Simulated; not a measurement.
# Yb2As2, PBE: a self-consistent calculation at fixed positions

Program: an electronic-structure code (development build), plane waves with its own PAW datasets. The cell is a known structure type with other elements put in, at an estimated volume. It was generated, and needn't be a real material.

## Input

Lengths are in Å, energies in eV and positions fractional. Keys for the starting density, mixing and convergence are left out.

```yaml
crystal:
  lattice:
    - [5.59815336, 2.79907668, 2.79907668]
    - [2.79907668, 5.59815336, 2.79907668]
    - [2.79907668, 2.79907668, 5.59815336]
  atoms:
    - { symbol: Yb, position: [0.0, 0.0, 0.0], spin: 1.0 }
    - { symbol: Yb, position: [0.5, 0.5, 0.5], spin: 1.0 }
    - { symbol: As, position: [0.25, 0.25, 0.25] }
    - { symbol: As, position: [0.75, 0.75, 0.75] }
kpoints:
  mp_grid: { grid: [5, 5, 5], shift: [0.5, 0.5, 0.5] }
magnetization:
  spin_polarized: true
scf:
  occupations: { method: fermi_dirac, width: 0.01 }
hamiltonian:
  pseudopotentials: { kind: paw }
  xc: pbe
basis:
  ecutwfc: 420
```

## Result

- Free energy: -37306.6381 eV per cell, -9326.6595 eV per atom (its zero depends on the PAW datasets)
- Energy extrapolated to zero smearing: -37306.6363 eV per cell
- Valence electrons: 78
- k-points at the start of the run: 19
- Spin: collinear, with every site's spin moment under 0.01 μB

Electrons near each atom are the smooth valence density's integral over a sphere (radii in Å: Yb 1.40, As 1.40). The spheres may overlap, only waves up to 11 Å⁻¹ are summed, and the values aren't ionic charges.

| Atom | Electrons |
|---|---|
| Yb 1 | 22.15 |
| Yb 2 | 22.15 |
| As 3 | 14.29 |
| As 4 | 14.29 |

Long-wave Fourier components of the smooth valence density, as its integral over the cell times exp(-iG·r), in electrons:

| h k l | d, Å | Re | Im |
|---|---|---|---|
| 2 2 2 | 3.232 | 13.0 | 0.00 |
| 0 1 1 | 3.232 | 13.0 | 0.00 |
| 1 0 1 | 3.232 | 13.0 | 0.00 |
| 1 1 0 | 3.232 | 13.0 | 0.00 |
| 1 1 2 | 2.799 | 50.6 | 0.00 |
| 1 2 1 | 2.799 | 50.6 | 0.00 |
| 2 1 1 | 2.799 | 50.6 | 0.00 |
| 2 3 3 | 1.979 | 37.5 | 0.00 |
| 3 2 3 | 1.979 | 37.5 | 0.00 |
| 3 3 2 | 1.979 | 37.5 | 0.00 |
| 0 1 -1 | 1.979 | 37.5 | 0.00 |
| 1 0 -1 | 1.979 | 37.5 | 0.00 |
| 1 -1 0 | 1.979 | 37.5 | 0.00 |
| 3 3 4 | 1.688 | 7.50 | 0.00 |

This state isn't known to be the ground state.
